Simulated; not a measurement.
# C4O8, PBE: a self-consistent calculation at fixed positions

Program: an electronic-structure code (development build), plane waves with its own PAW datasets. The cell matches entry 1010060 of the Crystallography Open Database, at 1.000 times its volume per atom.

## Input

Lengths are in Å, energies in eV and positions fractional. Keys for the starting density, mixing and convergence are left out.

```yaml
crystal:
  lattice:
    - [5.63, 0.0, 0.0]
    - [0.0, 5.63, 0.0]
    - [0.0, 0.0, 5.63]
  atoms:
    - { symbol: C, position: [0.0, 0.0, 0.0] }
    - { symbol: C, position: [0.5, 0.0, 0.5] }
    - { symbol: C, position: [0.5, 0.5, 0.0] }
    - { symbol: C, position: [0.0, 0.5, 0.5] }
    - { symbol: O, position: [0.108, 0.108, 0.108] }
    - { symbol: O, position: [0.392, 0.892, 0.608] }
    - { symbol: O, position: [0.608, 0.392, 0.892] }
    - { symbol: O, position: [0.892, 0.608, 0.392] }
    - { symbol: O, position: [0.892, 0.892, 0.892] }
    - { symbol: O, position: [0.608, 0.108, 0.392] }
    - { symbol: O, position: [0.392, 0.608, 0.108] }
    - { symbol: O, position: [0.108, 0.392, 0.608] }
kpoints:
  mp_grid: { grid: [3, 3, 3], shift: [0.5, 0.5, 0.5] }
magnetization:
  spin_polarized: false
scf:
  occupations: { method: gaussian, width: 0.282 }
  lower_state_search: "off"
hamiltonian:
  pseudopotentials: { kind: paw }
  xc: pbe
basis:
  ecutwfc: 420
```

## Result

- Free energy: -5532.3861 eV per cell, -461.0322 eV per atom (its zero depends on the PAW datasets)
- Energy extrapolated to zero smearing: -5532.3861 eV per cell
- Valence electrons: 64
- k-points at the start of the run: 4
- Spin: not polarised

Electrons near each atom are the smooth valence density's integral over a sphere (radii in Å: C 1.06, O 0.95). The spheres may overlap, only waves up to 11 Å⁻¹ are summed, and the values aren't ionic charges.

| Atom | Electrons |
|---|---|
| C 1 | 7.30 |
| C 2 | 7.30 |
| C 3 | 7.30 |
| C 4 | 7.30 |
| O 5 | 6.27 |
| O 6 | 6.27 |
| O 7 | 6.27 |
| O 8 | 6.27 |
| O 9 | 6.27 |
| O 10 | 6.27 |
| O 11 | 6.27 |
| O 12 | 6.27 |

Long-wave Fourier components of the smooth valence density, as its integral over the cell times exp(-iG·r), in electrons:

| h k l | d, Å | Re | Im |
|---|---|---|---|
| 1 1 1 | 3.251 | 26.4 | 0.00 |
| 1 1 -1 | 3.251 | 26.4 | 0.00 |
| 1 -1 1 | 3.251 | 26.4 | 0.00 |
| 1 -1 -1 | 3.251 | 26.4 | 0.00 |
| 0 0 2 | 2.815 | 15.0 | 0.00 |
| 0 2 0 | 2.815 | 15.0 | 0.00 |
| 2 0 0 | 2.815 | 15.0 | 0.00 |
| 0 2 1 | 2.518 | -19.3 | 0.00 |
| 0 2 -1 | 2.518 | 19.3 | 0.00 |
| 1 0 2 | 2.518 | -19.3 | 0.00 |
| 1 0 -2 | 2.518 | 19.3 | 0.00 |
| 2 1 0 | 2.518 | -19.3 | 0.00 |
| 2 -1 0 | 2.518 | 19.3 | 0.00 |
| 1 1 2 | 2.298 | -13.8 | 0.00 |

This state isn't known to be the ground state.
